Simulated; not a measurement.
# B2Be4O6F2, PBE: a self-consistent calculation at fixed positions

Program: an electronic-structure code (development build), plane waves with its own PAW datasets. The cell matches entry 4347898 of the Crystallography Open Database, at 0.993 times its volume per atom. It carries a charge of -1 e.

## Input

Lengths are in Å, energies in eV and positions fractional. Keys for the starting density, mixing and convergence are left out.

```yaml
crystal:
  lattice:
    - [4.431739, 0.0, 0.0]
    - [-2.21587, 3.838004, 0.0]
    - [-2.21587, 1.279335, 8.298334]
  atoms:
    - { symbol: B, position: [0.75, 0.25, 0.2501] }
    - { symbol: B, position: [0.25, 0.75, 0.7499] }
    - { symbol: Be, position: [0.43716, 0.56284, 0.31148] }
    - { symbol: Be, position: [0.06284, 0.93716, 0.18852] }
    - { symbol: Be, position: [0.56284, 0.43716, 0.68852] }
    - { symbol: Be, position: [0.93716, 0.06284, 0.81148] }
    - { symbol: O, position: [0.05878, 0.25, 0.2501] }
    - { symbol: O, position: [0.75, 0.55868, 0.2501] }
    - { symbol: O, position: [0.44132, 0.94122, 0.2501] }
    - { symbol: O, position: [0.94122, 0.75, 0.7499] }
    - { symbol: O, position: [0.25, 0.44132, 0.7499] }
    - { symbol: O, position: [0.55868, 0.05878, 0.7499] }
    - { symbol: F, position: [0.5, 0.5, 0.5] }
    - { symbol: F, position: [0.0, 0.0, 0.0] }
kpoints:
  mp_grid: { grid: [5, 5, 2], shift: [0.5, 0.5, 0.0] }
magnetization:
  spin_polarized: false
scf:
  occupations: { method: gaussian, width: 0.2157 }
  lower_state_search: "off"
hamiltonian:
  pseudopotentials: { kind: paw }
  xc: pbe
total_charge: -1
basis:
  ecutwfc: 420
```

## Result

- Free energy: -5714.3908 eV per cell, -408.1708 eV per atom (its zero depends on the PAW datasets)
- Energy extrapolated to zero smearing: -5714.3708 eV per cell
- Valence electrons: 65
- k-points at the start of the run: 26
- Spin: not polarised

Electrons near each atom are the smooth valence density's integral over a sphere (radii in Å: B 1.15, Be 1.31, O 0.95, F 0.96). The spheres may overlap, only waves up to 11 Å⁻¹ are summed, and the values aren't ionic charges.

| Atom | Electrons |
|---|---|
| B 1 | 5.46 |
| B 2 | 5.46 |
| Be 3 | 4.94 |
| Be 4 | 4.93 |
| Be 5 | 4.94 |
| Be 6 | 4.93 |
| O 7 | 6.03 |
| O 8 | 6.03 |
| O 9 | 6.03 |
| O 10 | 6.03 |
| O 11 | 6.03 |
| O 12 | 6.03 |
| F 13 | 6.84 |
| F 14 | 6.84 |

Long-wave Fourier components of the smooth valence density, as the integral over the cell of the density times exp(-iG·r), in electrons:

| h k l | d, Å | Re | Im |
|---|---|---|---|
| 0 0 1 | 8.298 | -0.03 | 0.00 |
| 0 0 2 | 4.149 | -24.8 | 0.00 |
| 0 1 1 | 3.668 | 8.16 | 0.00 |
| 1 -1 0 | 3.668 | 8.16 | 0.00 |
| 1 0 -1 | 3.668 | 8.16 | 0.00 |
| 0 1 -1 | 3.267 | 16.6 | 0.00 |
| 1 -1 -2 | 3.267 | 16.6 | 0.00 |
| 1 0 1 | 3.267 | 16.6 | 0.00 |
| 0 0 3 | 2.766 | 0.05 | 0.00 |
| 0 1 3 | 2.417 | 12.3 | 0.00 |
| 1 -1 2 | 2.417 | 12.3 | 0.00 |
| 1 0 -3 | 2.417 | 12.3 | 0.00 |
| 1 -2 -1 | 2.216 | 0.55 | 0.00 |
| 1 1 0 | 2.216 | 0.55 | 0.00 |

This state isn't known to be the ground state.
